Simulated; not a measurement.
# Mn2Sb2, PBE +U: a self-consistent calculation at fixed positions

Program: an electronic-structure code (development build), plane waves with its own PAW datasets. The cell is a known structure type with other elements put in, at an estimated volume. It was generated, and needn't be a real material.

## Input

Lengths are in Å, energies in eV and positions fractional. Keys for the starting density, mixing and convergence are left out.

```yaml
crystal:
  lattice:
    - [2.73579935, 2.73579935, 0.0]
    - [-2.73579935, 2.73579935, 0.0]
    - [0.0, 0.0, 5.47159871]
  atoms:
    - { symbol: Mn, position: [0.0, 0.0, 0.0], spin: 4.0 }
    - { symbol: Mn, position: [0.5, 0.5, 0.5], spin: 4.0 }
    - { symbol: Sb, position: [0.0, 0.0, 0.5] }
    - { symbol: Sb, position: [0.5, 0.5, 0.0] }
kpoints:
  mp_grid: { grid: [5, 5, 4], shift: [0.5, 0.5, 0.0] }
magnetization:
  spin_polarized: true
scf:
  occupations: { method: fermi_dirac, width: 0.0156 }
hamiltonian:
  pseudopotentials: { kind: paw }
  xc: pbe
  hubbard:
    projectors: all-electron-ortho-atomic
    sites: [{ species: Mn, l: d, u_eff: 6.74 }]
basis:
  ecutwfc: 420
```

## Result

- Free energy: -20761.6386 eV per cell, -5190.4097 eV per atom (its zero depends on the PAW datasets)
- Energy extrapolated to zero smearing: -20761.6385 eV per cell
- Valence electrons: 60
- k-points at the start of the run: 18
- Spin: collinear
- Total spin moment of the cell: about 8.4 μB

Electrons near each atom are the smooth valence density's integral over a sphere (radii in Å: Mn 1.40, Sb 1.40). The spheres may overlap, only waves up to 11 Å⁻¹ are summed, and the values aren't ionic charges. The spin moments are the program's own, from other spheres that don't overlap.

| Atom | Electrons | Spin moment, μB |
|---|---|---|
| Mn 1 | 14.14 | 4.38 |
| Mn 2 | 14.14 | 4.38 |
| Sb 3 | 13.36 | -0.23 |
| Sb 4 | 13.36 | -0.23 |

Long-wave Fourier components of the smooth valence density, as its integral over the cell times exp(-iG·r), in electrons:

| h k l | d, Å | Re | Im |
|---|---|---|---|
| 0 1 1 | 3.159 | 2.62 | 0.00 |
| 0 1 -1 | 3.159 | 2.62 | 0.00 |
| 1 0 1 | 3.159 | 2.62 | 0.00 |
| 1 0 -1 | 3.159 | 2.62 | 0.00 |
| 0 0 2 | 2.736 | 35.7 | 0.00 |
| 1 1 0 | 2.736 | 35.8 | 0.00 |
| 1 -1 0 | 2.736 | 35.8 | 0.00 |
| 1 1 2 | 1.935 | 25.7 | 0.00 |
| 1 1 -2 | 1.935 | 25.7 | 0.00 |
| 1 -1 2 | 1.935 | 25.7 | 0.00 |
| 1 -1 -2 | 1.935 | 25.7 | 0.00 |
| 0 2 0 | 1.935 | 25.7 | 0.00 |
| 2 0 0 | 1.935 | 25.7 | 0.00 |
| 0 1 3 | 1.650 | 3.09 | 0.00 |

This state isn't known to be the ground state.
